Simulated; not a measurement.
# Lu4S8Mg2, a composed functional: a self-consistent calculation at fixed positions

Program: an electronic-structure code (development build), plane waves with its own PAW datasets. The cell is strained, with displaced atoms. It was generated, and needn't be a real material.

## Input

Lengths are in Å, energies in eV and positions fractional. Keys for the starting density, mixing and convergence are left out.

```yaml
crystal:
  lattice:
    - [-0.002078, 5.444963, 5.530723]
    - [5.364528, 0.091115, 5.43753]
    - [5.537043, 5.524285, -0.0814]
  atoms:
    - { symbol: Lu, position: [0.633053, 0.596471, 0.632036] }
    - { symbol: Lu, position: [0.144042, 0.627054, 0.635185] }
    - { symbol: Lu, position: [0.620868, 0.620499, 0.130176] }
    - { symbol: Lu, position: [0.600134, 0.141967, 0.630707] }
    - { symbol: S, position: [0.405551, 0.350048, 0.348614] }
    - { symbol: S, position: [0.35281, 0.89979, 0.855706] }
    - { symbol: S, position: [0.370889, 0.397561, 0.861663] }
    - { symbol: S, position: [0.900394, 0.357125, 0.853746] }
    - { symbol: S, position: [0.883675, 0.363926, 0.383709] }
    - { symbol: S, position: [0.882568, 0.882469, 0.874841] }
    - { symbol: S, position: [0.351824, 0.88716, 0.363977] }
    - { symbol: S, position: [0.866684, 0.886464, 0.35404] }
    - { symbol: Mg, position: [0.995853, 0.992157, 0.999509] }
    - { symbol: Mg, position: [0.222635, 0.251957, 0.288533] }
kpoints:
  mp_grid: { grid: [3, 3, 3], shift: [0.5, 0.5, 0.5] }
magnetization:
  spin_polarized: false
scf:
  occupations: { method: gaussian, width: 0.0221 }
  lower_state_search: "off"
hamiltonian:
  pseudopotentials: { kind: paw }
  xc: { exchange: pbe, correlation: lda }
basis:
  ecutwfc: 420
```

## Result

- Free energy: -70509.1127 eV per cell, -5036.3652 eV per atom (its zero depends on the PAW datasets)
- Energy extrapolated to zero smearing: -70509.1127 eV per cell
- Valence electrons: 168
- k-points at the start of the run: 14
- Spin: not polarised

Electrons near each atom are the smooth valence density's integral over a sphere (radii in Å: Lu 1.40, S 1.32, Mg 1.40). The spheres may overlap, only waves up to 11 Å⁻¹ are summed, and the values aren't ionic charges.

| Atom | Electrons |
|---|---|
| Lu 1 | 22.82 |
| Lu 2 | 22.86 |
| Lu 3 | 22.70 |
| Lu 4 | 22.81 |
| S 5 | 5.52 |
| S 6 | 5.46 |
| S 7 | 5.57 |
| S 8 | 5.49 |
| S 9 | 5.57 |
| S 10 | 5.50 |
| S 11 | 5.51 |
| S 12 | 5.41 |
| Mg 13 | 9.60 |
| Mg 14 | 9.48 |

Long-wave Fourier components of the smooth valence density, as its integral over the cell times exp(-iG·r), in electrons:

| h k l | d, Å | Re | Im |
|---|---|---|---|
| 0 0 1 | 6.446 | -23.3 | 24.9 |
| 1 0 0 | 6.321 | -23.7 | 18.0 |
| 1 1 1 | 6.321 | -23.8 | -16.3 |
| 0 1 0 | 6.180 | -25.1 | 16.3 |
| 1 1 0 | 5.523 | 7.30 | -0.73 |
| 0 1 1 | 5.448 | 4.69 | 2.45 |
| 1 0 1 | 5.437 | 6.31 | 0.88 |
| 1 0 -1 | 3.942 | 14.2 | 5.05 |
| 1 1 2 | 3.910 | 14.5 | -7.75 |
| 2 1 1 | 3.880 | 16.0 | 12.8 |
| 0 1 -1 | 3.869 | 14.9 | 9.19 |
| 1 2 1 | 3.818 | 15.8 | -8.17 |
| 1 -1 0 | 3.789 | 15.5 | -6.81 |
| 1 1 -1 | 3.358 | 34.3 | -32.0 |

This state isn't known to be the ground state.
